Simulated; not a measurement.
# B2C4N2, r2SCAN: a self-consistent calculation at fixed positions

Program: an electronic-structure code (development build), plane waves with its own PAW datasets. The cell is strained, with displaced atoms. It was generated, and needn't be a real material.

## Input

Lengths are in Å, energies in eV and positions fractional. Keys for the starting density, mixing and convergence are left out.

```yaml
crystal:
  lattice:
    - [2.564396, -0.000361, -0.001428]
    - [-0.000715, 5.080753, -0.005477]
    - [-0.002026, -0.003925, 3.646216]
  atoms:
    - { symbol: B, position: [0.489622, 0.001417, 0.102748] }
    - { symbol: B, position: [0.470031, 0.503306, 0.136159] }
    - { symbol: C, position: [0.98614, 0.994869, 0.862277] }
    - { symbol: C, position: [0.991119, 0.485468, 0.866357] }
    - { symbol: C, position: [0.004234, 0.246923, 0.636108] }
    - { symbol: C, position: [0.987389, 0.752441, 0.623813] }
    - { symbol: "N", position: [0.492888, 0.244667, 0.362725] }
    - { symbol: "N", position: [0.505971, 0.760609, 0.378911] }
kpoints:
  mp_grid: { grid: [7, 4, 5], shift: [0.0, 0.5, 0.5] }
magnetization:
  spin_polarized: false
scf:
  occupations: { method: fermi_dirac }
  lower_state_search: "off"
hamiltonian:
  pseudopotentials: { kind: paw }
  xc: r2scan
basis:
  ecutwfc: 500
```

## Result

- Free energy: -2090.0860 eV per cell, -261.2608 eV per atom (its zero depends on the PAW datasets)
- Energy extrapolated to zero smearing: -2090.0860 eV per cell
- Valence electrons: 32
- k-points at the start of the run: 70
- Spin: not polarised

Electrons near each atom are the smooth valence density's integral over a sphere (radii in Å: B 1.15, C 1.06, N 1.02). The spheres may overlap, only waves up to 11 Å⁻¹ are summed, and the values aren't ionic charges.

| Atom | Electrons |
|---|---|
| B 1 | 4.35 |
| B 2 | 4.17 |
| C 3 | 4.84 |
| C 4 | 4.65 |
| C 5 | 4.49 |
| C 6 | 4.49 |
| N 7 | 5.37 |
| N 8 | 5.43 |

Long-wave Fourier components of the smooth valence density, as the integral over the cell of the density times exp(-iG·r), in electrons:

| h k l | d, Å | Re | Im |
|---|---|---|---|
| 0 1 0 | 5.081 | 0.56 | -0.19 |
| 0 0 1 | 3.646 | -2.35 | 0.31 |
| 0 1 -1 | 2.965 | -0.11 | -0.51 |
| 0 1 1 | 2.959 | -0.15 | -0.36 |
| 1 0 0 | 2.564 | -0.23 | 0.10 |
| 0 2 0 | 2.540 | -3.02 | 0.62 |
| 1 -1 0 | 2.290 | 0.17 | 0.26 |
| 1 1 0 | 2.289 | -0.55 | 0.05 |
| 1 0 -1 | 2.099 | 2.68 | -8.41 |
| 1 0 1 | 2.096 | 2.01 | 8.35 |
| 0 2 -1 | 2.087 | 8.01 | -2.56 |
| 0 2 1 | 2.082 | 7.62 | 2.80 |
| 1 1 -1 | 1.940 | -0.03 | -0.08 |
| 1 -1 -1 | 1.939 | 0.06 | -0.10 |

This state isn't known to be the ground state.
